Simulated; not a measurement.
# O6Ba2Mn2, PBEsol: a self-consistent calculation at fixed positions

Program: an electronic-structure code (development build), plane waves with its own PAW datasets. The cell is a slab in vacuum. It was generated, and needn't be a real material.

## Input

Lengths are in Å, energies in eV and positions fractional. Keys for the starting density, mixing and convergence are left out.

```yaml
crystal:
  lattice:
    - [5.567446, 0.0, 0.0]
    - [-0.063975, 4.695861, 0.0]
    - [0.0, 0.0, 12.69856]
  atoms:
    - { symbol: O, position: [0.856426, 0.260126, 0.344953] }
    - { symbol: O, position: [0.849089, 0.778928, 0.238711] }
    - { symbol: O, position: [0.62432, 0.262162, 0.190482] }
    - { symbol: O, position: [0.380809, 0.69557, 0.240713] }
    - { symbol: O, position: [0.359829, 0.173807, 0.354666] }
    - { symbol: O, position: [0.156091, 0.768322, 0.031391] }
    - { symbol: Ba, position: [0.590767, 0.751449, 0.037331] }
    - { symbol: Ba, position: [0.08344, 0.251409, 0.185162] }
    - { symbol: Mn, position: [0.621479, 0.010482, 0.293209] }
    - { symbol: Mn, position: [0.632954, 0.500904, 0.301974] }
kpoints:
  mp_grid: { grid: [3, 4, 1], shift: [0.5, 0.0, 0.0] }
magnetization:
  spin_polarized: false
scf:
  occupations: { method: fermi_dirac }
  lower_state_search: "off"
hamiltonian:
  pseudopotentials: { kind: paw }
  xc: pbesol
basis:
  ecutwfc: 420
```

## Result

- Free energy: -22827.4520 eV per cell, -2282.7452 eV per atom (its zero depends on the PAW datasets)
- Energy extrapolated to zero smearing: -22827.3295 eV per cell
- Valence electrons: 86
- k-points at the start of the run: 7
- Spin: not polarised

Electrons near each atom are the smooth valence density's integral over a sphere (radii in Å: O 0.95, Ba 1.40, Mn 1.40). The spheres may overlap, only waves up to 11 Å⁻¹ are summed, and the values aren't ionic charges.

| Atom | Electrons |
|---|---|
| O 1 | 5.68 |
| O 2 | 5.64 |
| O 3 | 5.74 |
| O 4 | 5.57 |
| O 5 | 5.50 |
| O 6 | 5.45 |
| Ba 7 | 7.38 |
| Ba 8 | 7.45 |
| Mn 9 | 16.40 |
| Mn 10 | 16.08 |

Long-wave Fourier components of the smooth valence density, as its integral over the cell times exp(-iG·r), in electrons:

| h k l | d, Å | Re | Im |
|---|---|---|---|
| 0 0 1 | 12.699 | 5.80 | -66.8 |
| 0 0 2 | 6.349 | -34.3 | 9.38 |
| 1 0 0 | 5.567 | -19.4 | 18.5 |
| 1 0 1 | 5.098 | 23.1 | 10.6 |
| 1 0 -1 | 5.098 | -14.7 | -23.3 |
| 0 1 0 | 4.696 | 1.55 | -0.27 |
| 0 1 1 | 4.404 | -6.62 | 13.0 |
| 0 1 -1 | 4.404 | 6.21 | 14.4 |
| 0 0 3 | 4.233 | 25.4 | 19.7 |
| 1 0 2 | 4.186 | 3.41 | -27.3 |
| 1 0 -2 | 4.186 | 21.7 | -8.40 |
| 0 1 2 | 3.776 | 8.42 | 11.2 |
| 0 1 -2 | 3.776 | -7.28 | 9.16 |
| 1 -1 0 | 3.614 | -3.03 | 0.47 |

This state isn't known to be the ground state.
